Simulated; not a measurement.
# Rb2I6Pt, PBE: a self-consistent calculation at fixed positions

Program: an electronic-structure code (development build), plane waves with its own PAW datasets. The cell is strained, with displaced atoms. It was generated, and needn't be a real material.

## Input

Lengths are in Å, energies in eV and positions fractional. Keys for the starting density, mixing and convergence are left out.

```yaml
crystal:
  lattice:
    - [0.001612, 5.502242, 5.499574]
    - [5.48287, 0.011086, 5.4901]
    - [5.479789, 5.489686, 0.014167]
  atoms:
    - { symbol: Rb, position: [0.236533, 0.255498, 0.281893] }
    - { symbol: Rb, position: [0.742326, 0.736279, 0.769963] }
    - { symbol: I, position: [0.239066, 0.250476, 0.764564] }
    - { symbol: I, position: [0.782374, 0.754852, 0.249674] }
    - { symbol: I, position: [0.723178, 0.246883, 0.235834] }
    - { symbol: I, position: [0.292292, 0.698402, 0.802409] }
    - { symbol: I, position: [0.228602, 0.746487, 0.261446] }
    - { symbol: I, position: [0.750802, 0.241332, 0.747495] }
    - { symbol: Pt, position: [0.015455, 0.025401, 0.938616] }
kpoints:
  mp_grid: { grid: [3, 3, 3], shift: [0.0, 0.0, 0.0] }
magnetization:
  spin_polarized: false
scf:
  occupations: { method: fermi_dirac }
  lower_state_search: "off"
hamiltonian:
  pseudopotentials: { kind: paw }
  xc: pbe
basis:
  ecutwfc: 420
```

## Result

- Free energy: -64140.6494 eV per cell, -7126.7388 eV per atom (its zero depends on the PAW datasets)
- Energy extrapolated to zero smearing: -64140.6068 eV per cell
- Valence electrons: 138
- k-points at the start of the run: 14
- Spin: not polarised

Electrons near each atom are the smooth valence density's integral over a sphere (radii in Å: Rb 1.40, I 1.40, Pt 1.40). The spheres may overlap, only waves up to 11 Å⁻¹ are summed, and the values aren't ionic charges.

| Atom | Electrons |
|---|---|
| Rb 1 | 7.45 |
| Rb 2 | 7.45 |
| I 3 | 15.18 |
| I 4 | 15.08 |
| I 5 | 15.07 |
| I 6 | 15.11 |
| I 7 | 15.05 |
| I 8 | 15.15 |
| Pt 9 | 17.02 |

Long-wave Fourier components of the smooth valence density, as the integral over the cell of the density times exp(-iG·r), in electrons:

| h k l | d, Å | Re | Im |
|---|---|---|---|
| 1 1 1 | 6.345 | 28.3 | 1.57 |
| 1 0 0 | 6.343 | 15.7 | -1.33 |
| 0 1 0 | 6.328 | 11.2 | -3.23 |
| 0 0 1 | 6.324 | 20.4 | 5.15 |
| 1 0 1 | 5.490 | 26.4 | -2.91 |
| 1 1 0 | 5.488 | 29.6 | 3.66 |
| 0 1 1 | 5.481 | 29.8 | 2.34 |
| 2 1 1 | 3.890 | -2.12 | 0.63 |
| 1 2 1 | 3.880 | 0.01 | 1.12 |
| 1 -1 0 | 3.879 | 1.32 | 4.44 |
| 1 1 2 | 3.878 | -0.11 | 1.16 |
| 1 0 -1 | 3.876 | -2.27 | -2.59 |
| 0 1 -1 | 3.873 | -5.18 | -0.57 |
| 2 1 2 | 3.314 | 27.0 | 1.48 |

This state isn't known to be the ground state.
